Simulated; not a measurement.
# Se4As4Nd4, PBE: a self-consistent calculation at fixed positions

Program: an electronic-structure code (development build), plane waves with its own PAW datasets. The cell is a slab in vacuum. It was generated, and needn't be a real material.

## Input

Lengths are in Å, energies in eV and positions fractional. Keys for the starting density, mixing and convergence are left out.

```yaml
crystal:
  lattice:
    - [17.334691, 0.0, 0.0]
    - [0.200929, -4.087278, 0.0]
    - [0.0, 0.0, 15.37225]
  atoms:
    - { symbol: Se, position: [0.188211, 0.748449, 0.061483] }
    - { symbol: Se, position: [0.685445, 0.779093, 0.06294] }
    - { symbol: Se, position: [0.815285, 0.273612, 0.190148] }
    - { symbol: Se, position: [0.316047, 0.279516, 0.190282] }
    - { symbol: As, position: [0.001987, 0.273264, 0.057886] }
    - { symbol: As, position: [0.499654, 0.243657, 0.066747] }
    - { symbol: As, position: [0.002492, 0.76215, 0.191257] }
    - { symbol: As, position: [0.504843, 0.779532, 0.185992] }
    - { symbol: Nd, position: [0.361322, 0.751025, 0.061773] }
    - { symbol: Nd, position: [0.861662, 0.759752, 0.066242] }
    - { symbol: Nd, position: [0.641971, 0.280832, 0.191078] }
    - { symbol: Nd, position: [0.143894, 0.274715, 0.190415] }
kpoints:
  mp_grid: { grid: [1, 5, 1], shift: [0.0, 0.0, 0.0] }
magnetization:
  spin_polarized: false
scf:
  occupations: { method: fermi_dirac }
  lower_state_search: "off"
hamiltonian:
  pseudopotentials: { kind: paw }
  xc: pbe
basis:
  ecutwfc: 420
```

## Result

- Free energy: -70627.1618 eV per cell, -5885.5968 eV per atom (its zero depends on the PAW datasets)
- Energy extrapolated to zero smearing: -70625.8956 eV per cell
- Valence electrons: 180
- k-points at the start of the run: 3
- Spin: not polarised

Electrons near each atom are the smooth valence density's integral over a sphere (radii in Å: Se 1.40, As 1.40, Nd 1.40). The spheres may overlap, only waves up to 11 Å⁻¹ are summed, and the values aren't ionic charges.

| Atom | Electrons |
|---|---|
| Se 1 | 14.95 |
| Se 2 | 14.95 |
| Se 3 | 14.97 |
| Se 4 | 14.96 |
| As 5 | 13.76 |
| As 6 | 13.85 |
| As 7 | 13.77 |
| As 8 | 13.85 |
| Nd 9 | 11.51 |
| Nd 10 | 11.50 |
| Nd 11 | 11.51 |
| Nd 12 | 11.49 |

Long-wave Fourier components of the smooth valence density, as its integral over the cell times exp(-iG·r), in electrons:

| h k l | d, Å | Re | Im |
|---|---|---|---|
| 1 0 0 | 17.314 | -0.41 | -0.19 |
| 0 0 1 | 15.372 | 114 | -116 |
| 1 0 1 | 11.495 | -0.06 | 0.25 |
| 1 0 -1 | 11.495 | -0.83 | -1.11 |
| 2 0 0 | 8.657 | 4.95 | -0.66 |
| 0 0 2 | 7.686 | -1.92 | -115 |
| 2 0 1 | 7.543 | 2.70 | -2.66 |
| 2 0 -1 | 7.543 | 4.48 | 3.12 |
| 1 0 2 | 7.025 | 0.62 | 0.85 |
| 1 0 -2 | 7.025 | -0.15 | -2.64 |
| 3 0 0 | 5.771 | 0.25 | 0.93 |
| 2 0 2 | 5.748 | 0.74 | -2.87 |
| 2 0 -2 | 5.748 | 0.74 | 4.29 |
| 3 0 1 | 5.403 | 0.97 | 0.96 |

This state isn't known to be the ground state.
